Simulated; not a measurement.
# NiN2Zr2, a composed functional: a self-consistent calculation at fixed positions

Program: an electronic-structure code (development build), plane waves with its own PAW datasets. The cell is a known structure type with other elements put in, then strained and with its atoms displaced. It was generated, and needn't be a real material.

## Input

Lengths are in Å, energies in eV and positions fractional. Keys for the starting density, mixing and convergence are left out.

```yaml
crystal:
  lattice:
    - [3.333983, 3.53304, 0.044876]
    - [3.387476, -3.586532, 0.020079]
    - [-0.032478, -0.012398, -3.599255]
  atoms:
    - { symbol: Ni, position: [0.996918, 0.984231, 0.021427], spin: 2.0 }
    - { symbol: "N", position: [0.246134, 0.74343, 0.980472] }
    - { symbol: "N", position: [0.751857, 0.239168, 0.006764] }
    - { symbol: Zr, position: [0.257063, 0.252822, 0.487806] }
    - { symbol: Zr, position: [0.763295, 0.742174, 0.485714] }
kpoints:
  mp_grid: { grid: [4, 4, 5], shift: [0, 0, 0] }
magnetization:
  spin_polarized: true
scf:
  occupations: { method: fermi_dirac }
hamiltonian:
  pseudopotentials: { kind: paw }
  xc: { preset: r2scan0, exx: 0.222 }
basis:
  ecutwfc: 500
```

## Result

- Free energy: -14996.5971 eV per cell, -2999.3194 eV per atom (its zero depends on the PAW datasets)
- Energy extrapolated to zero smearing: -14996.5909 eV per cell
- Valence electrons: 52
- k-points at the start of the run: 42
- Spin: collinear
- Total spin moment of the cell: about 1.9 μB

Electrons near each atom are the smooth valence density's integral over a sphere (radii in Å: Ni 1.38, N 1.02, Zr 1.40). The spheres may overlap, only waves up to 11 Å⁻¹ are summed, and the values aren't ionic charges. The spin moments are the program's own, from other spheres that don't overlap.

| Atom | Electrons | Spin moment, μB |
|---|---|---|
| Ni 1 | 19.25 | -0.12 |
| N 2 | 4.65 | -0.16 |
| N 3 | 4.63 | -0.18 |
| Zr 4 | 9.70 | 0.56 |
| Zr 5 | 9.77 | 0.47 |

Long-wave Fourier components of the smooth valence density, as its integral over the cell times exp(-iG·r), in electrons:

| h k l | d, Å | Re | Im |
|---|---|---|---|
| 0 1 0 | 4.925 | 15.6 | 1.60 |
| 1 0 0 | 4.849 | 16.6 | 0.30 |
| 0 0 1 | 3.599 | 8.53 | -2.86 |
| 1 -1 0 | 3.559 | 20.6 | -1.90 |
| 1 1 0 | 3.360 | 8.71 | 2.81 |
| 0 1 -1 | 2.918 | 14.0 | 3.15 |
| 1 0 -1 | 2.916 | 12.5 | 2.17 |
| 0 1 1 | 2.894 | 13.3 | -0.51 |
| 1 0 1 | 2.865 | 13.7 | -1.54 |
| 1 -1 -1 | 2.540 | -2.55 | 2.79 |
| 1 -1 1 | 2.522 | -2.88 | -2.69 |
| 1 1 -1 | 2.479 | 26.2 | 2.03 |
| 0 2 0 | 2.462 | -2.36 | 1.57 |
| 1 1 1 | 2.433 | 26.1 | 0.62 |

This state isn't known to be the ground state.
